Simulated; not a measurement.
# TbRu3, a composed functional: a self-consistent calculation at fixed positions

Program: an electronic-structure code (development build), plane waves with its own PAW datasets. The cell is a known structure type with other elements put in, at an estimated volume. It was generated, and needn't be a real material.

## Input

Lengths are in Å, energies in eV and positions fractional. Keys for the starting density, mixing and convergence are left out.

```yaml
crystal:
  lattice:
    - [4.085292, 0.0, 0.0]
    - [0.0, 4.085292, 0.0]
    - [0.0, 0.0, 4.085292]
  atoms:
    - { symbol: Tb, position: [0.0, 0.0, 0.0], spin: 6.0 }
    - { symbol: Ru, position: [0.0, 0.5, 0.5], spin: 2.0 }
    - { symbol: Ru, position: [0.5, 0.0, 0.5], spin: 2.0 }
    - { symbol: Ru, position: [0.5, 0.5, 0.0], spin: 2.0 }
kpoints:
  mp_grid: { grid: [3, 3, 3], shift: [0, 0, 0] }
magnetization:
  spin_polarized: true
scf:
  occupations: { method: fermi_dirac, width: 0.062 }
hamiltonian:
  pseudopotentials: { kind: paw }
  xc: { exchange: pbe, correlation: pbe, exx: { coeff: 0.086 } }
basis:
  ecutwfc: 420
```

## Result

The hybrid ran on the mesh above. Its free energy and density were then corrected to a 5×5×5 mesh, by adding the change that a PBE run showed between the two meshes.

- Free energy: -27579.9578 eV per cell, -6894.9894 eV per atom (its zero depends on the PAW datasets)
- Valence electrons: 67
- k-points at the start of the run: 4
- Spin: collinear
- Total spin moment of the cell: about 6.1 μB

Electrons near each atom are the smooth valence density's integral over a sphere (radii in Å: Tb 1.40, Ru 1.40). The spheres may overlap, only waves up to 11 Å⁻¹ are summed, and the values aren't ionic charges. The spin moments are the program's own, from other spheres that don't overlap.

| Atom | Electrons | Spin moment, μB |
|---|---|---|
| Tb 1 | 17.00 | 6.29 |
| Ru 2 | 15.08 | 0.15 |
| Ru 3 | 15.08 | 0.15 |
| Ru 4 | 15.08 | 0.15 |

Long-wave Fourier components of the smooth valence density, as its integral over the cell times exp(-iG·r), in electrons:

| h k l | d, Å | Re | Im |
|---|---|---|---|
| 0 0 1 | 4.085 | 2.01 | 0.00 |
| 0 1 0 | 4.085 | 2.01 | 0.00 |
| 1 0 0 | 4.085 | 2.01 | 0.00 |
| 0 1 1 | 2.889 | 1.78 | 0.00 |
| 0 1 -1 | 2.889 | 1.78 | 0.00 |
| 1 0 1 | 2.889 | 1.78 | 0.00 |
| 1 0 -1 | 2.889 | 1.78 | 0.00 |
| 1 1 0 | 2.889 | 1.78 | 0.00 |
| 1 -1 0 | 2.889 | 1.78 | 0.00 |
| 1 1 1 | 2.359 | 31.2 | 0.00 |
| 1 1 -1 | 2.359 | 31.2 | 0.00 |
| 1 -1 1 | 2.359 | 31.2 | 0.00 |
| 1 -1 -1 | 2.359 | 31.2 | 0.00 |
| 0 0 2 | 2.043 | 25.5 | 0.00 |

This state isn't known to be the ground state. An open f shell has many self-consistent states, and a run often ends in a higher one.
